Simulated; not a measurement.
# F6GaCs2, PBE: a self-consistent calculation at fixed positions

Program: an electronic-structure code (development build), plane waves with its own PAW datasets. The cell is a known structure type with other elements put in, then strained and with its atoms displaced. It was generated, and needn't be a real material.

## Input

Lengths are in Å, energies in eV and positions fractional. Keys for the starting density, mixing and convergence are left out.

```yaml
crystal:
  lattice:
    - [-0.046313, 4.557631, 4.503397]
    - [4.512107, 0.017439, 4.439646]
    - [4.484371, 4.466143, 0.045175]
  atoms:
    - { symbol: F, position: [0.750059, 0.198163, 0.236566] }
    - { symbol: F, position: [0.226178, 0.696224, 0.249742] }
    - { symbol: F, position: [0.163264, 0.818457, 0.779825] }
    - { symbol: F, position: [0.784747, 0.208216, 0.763118] }
    - { symbol: F, position: [0.178928, 0.2334, 0.787327] }
    - { symbol: F, position: [0.752509, 0.832491, 0.191669] }
    - { symbol: Ga, position: [0.997095, 0.990336, 0.008973] }
    - { symbol: Cs, position: [0.237074, 0.230727, 0.272365] }
    - { symbol: Cs, position: [0.731353, 0.798471, 0.749301] }
kpoints:
  mp_grid: { grid: [4, 4, 4], shift: [0.0, 0.0, 0.5] }
magnetization:
  spin_polarized: false
scf:
  occupations: { method: fermi_dirac }
  lower_state_search: "off"
hamiltonian:
  pseudopotentials: { kind: paw }
  xc: pbe
basis:
  ecutwfc: 420
```

## Result

- Free energy: -19979.3171 eV per cell, -2219.9241 eV per atom (its zero depends on the PAW datasets)
- Energy extrapolated to zero smearing: -19979.1595 eV per cell
- Valence electrons: 73
- k-points at the start of the run: 32
- Spin: not polarised

Electrons near each atom are the smooth valence density's integral over a sphere (radii in Å: F 0.96, Ga 1.40, Cs 1.40). The spheres may overlap, only waves up to 11 Å⁻¹ are summed, and the values aren't ionic charges.

| Atom | Electrons |
|---|---|
| F 1 | 6.63 |
| F 2 | 6.59 |
| F 3 | 6.69 |
| F 4 | 6.60 |
| F 5 | 6.66 |
| F 6 | 6.68 |
| Ga 7 | 13.02 |
| Cs 8 | 6.69 |
| Cs 9 | 6.71 |

Long-wave Fourier components of the smooth valence density, as its integral over the cell times exp(-iG·r), in electrons:

| h k l | d, Å | Re | Im |
|---|---|---|---|
| 1 0 0 | 5.263 | 19.4 | 1.66 |
| 1 1 1 | 5.192 | 19.0 | 1.83 |
| 0 1 0 | 5.164 | 21.6 | -0.79 |
| 0 0 1 | 5.122 | 16.1 | -0.41 |
| 0 1 1 | 4.521 | 13.9 | 4.34 |
| 1 0 1 | 4.502 | 12.1 | 6.49 |
| 1 1 0 | 4.448 | 13.5 | 6.66 |
| 1 -1 0 | 3.216 | 6.97 | 6.33 |
| 2 1 1 | 3.203 | 6.56 | 0.67 |
| 1 0 -1 | 3.177 | 7.46 | -2.90 |
| 1 2 1 | 3.165 | 6.04 | 5.45 |
| 1 1 2 | 3.164 | 5.97 | -2.77 |
| 0 1 -1 | 3.126 | 6.82 | -0.37 |
| 2 0 1 | 2.744 | 10.1 | 3.11 |

This state isn't known to be the ground state.
